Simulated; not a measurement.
# TiS, PBE: a self-consistent calculation at fixed positions

Program: an electronic-structure code (development build), plane waves with its own PAW datasets. The cell is a known structure type with other elements put in, then strained and with its atoms displaced. It was generated, and needn't be a real material.

## Input

Lengths are in Å, energies in eV and positions fractional. Keys for the starting density, mixing and convergence are left out.

```yaml
crystal:
  lattice:
    - [0.009041, 2.623754, 2.598132]
    - [2.594943, 0.016867, 2.590305]
    - [2.586198, 2.607182, 0.025613]
  atoms:
    - { symbol: Ti, position: [0.989766, 0.018429, 0.018457] }
    - { symbol: S, position: [0.463152, 0.492975, 0.517691] }
kpoints:
  mp_grid: { grid: [6, 6, 6], shift: [0.5, 0.0, 0.0] }
magnetization:
  spin_polarized: false
scf:
  occupations: { method: gaussian, width: 0.0101 }
  lower_state_search: "off"
hamiltonian:
  pseudopotentials: { kind: paw }
  xc: pbe
basis:
  ecutwfc: 420
```

## Result

- Free energy: -3403.9543 eV per cell, -1701.9772 eV per atom (its zero depends on the PAW datasets)
- Energy extrapolated to zero smearing: -3403.9543 eV per cell
- Valence electrons: 18
- k-points at the start of the run: 108
- Spin: not polarised

Electrons near each atom are the smooth valence density's integral over a sphere (radii in Å: Ti 1.40, S 1.32). The spheres may overlap, only waves up to 11 Å⁻¹ are summed, and the values aren't ionic charges.

| Atom | Electrons |
|---|---|
| Ti 1 | 10.81 |
| S 2 | 5.50 |

Long-wave Fourier components of the smooth valence density, as its integral over the cell times exp(-iG·r), in electrons:

| h k l | d, Å | Re | Im |
|---|---|---|---|
| 1 1 1 | 3.012 | 4.58 | -1.71 |
| 1 0 0 | 2.998 | 4.70 | -0.17 |
| 0 1 0 | 2.986 | 4.59 | -0.98 |
| 0 0 1 | 2.973 | 4.60 | -0.55 |
| 1 0 1 | 2.607 | 8.39 | -0.11 |
| 0 1 1 | 2.586 | 8.15 | -1.61 |
| 1 1 0 | 2.581 | 8.22 | 0.18 |
| 2 1 1 | 1.846 | 4.80 | -0.24 |
| 1 1 2 | 1.836 | 4.66 | -1.18 |
| 1 -1 0 | 1.836 | 4.75 | 0.87 |
| 1 2 1 | 1.833 | 4.62 | -1.09 |
| 0 1 -1 | 1.823 | 4.73 | 0.08 |
| 1 0 -1 | 1.821 | 4.63 | 0.92 |
| 2 1 2 | 1.576 | 3.24 | -0.76 |

This state isn't known to be the ground state.
